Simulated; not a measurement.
# CsNd, RPBE: a self-consistent calculation at fixed positions

Program: an electronic-structure code (development build), plane waves with its own PAW datasets. The cell is a known structure type with other elements put in, then strained and with its atoms displaced. It was generated, and needn't be a real material.

## Input

Lengths are in Å, energies in eV and positions fractional. Keys for the starting density, mixing and convergence are left out.

```yaml
crystal:
  lattice:
    - [0.106489, 3.612645, 3.478913]
    - [3.838341, -0.031904, 3.617305]
    - [3.717707, 3.630403, 0.088731]
  atoms:
    - { symbol: Cs, position: [0.003668, 0.021137, 0.995678] }
    - { symbol: Nd, position: [0.502981, 0.489079, 0.503304] }
kpoints:
  mp_grid: { grid: [5, 4, 5], shift: [0.5, 0.0, 0.0] }
magnetization:
  spin_polarized: false
scf:
  occupations: { method: fermi_dirac }
  lower_state_search: "off"
hamiltonian:
  pseudopotentials: { kind: paw }
  xc: rpbe
basis:
  ecutwfc: 420
```

## Result

- Free energy: -13017.3109 eV per cell, -6508.6555 eV per atom (its zero depends on the PAW datasets)
- Energy extrapolated to zero smearing: -13016.9372 eV per cell
- Valence electrons: 23
- k-points at the start of the run: 51
- Spin: not polarised

Electrons near each atom are the smooth valence density's integral over a sphere (radii in Å: Cs 1.40, Nd 1.40). The spheres may overlap, only waves up to 11 Å⁻¹ are summed, and the values aren't ionic charges.

| Atom | Electrons |
|---|---|
| Cs 1 | 6.74 |
| Nd 2 | 11.53 |

Long-wave Fourier components of the smooth valence density, as its integral over the cell times exp(-iG·r), in electrons:

| h k l | d, Å | Re | Im |
|---|---|---|---|
| 0 1 0 | 4.290 | -4.24 | -1.31 |
| 1 1 1 | 4.239 | -4.23 | -0.91 |
| 0 0 1 | 4.103 | -4.12 | 0.33 |
| 1 0 0 | 4.074 | -4.11 | 0.05 |
| 0 1 1 | 3.719 | 12.2 | -0.04 |
| 1 0 1 | 3.637 | 11.9 | -0.30 |
| 1 1 0 | 3.498 | 11.3 | -0.18 |
| 1 2 1 | 2.632 | 7.71 | -0.01 |
| 1 -1 0 | 2.604 | 7.65 | -0.26 |
| 1 1 2 | 2.596 | 7.63 | -0.17 |
| 0 1 -1 | 2.539 | 7.27 | 0.17 |
| 2 1 1 | 2.504 | 7.11 | -0.23 |
| 1 0 -1 | 2.472 | 6.95 | -0.08 |
| 0 2 1 | 2.271 | -3.10 | -0.84 |

This state isn't known to be the ground state.
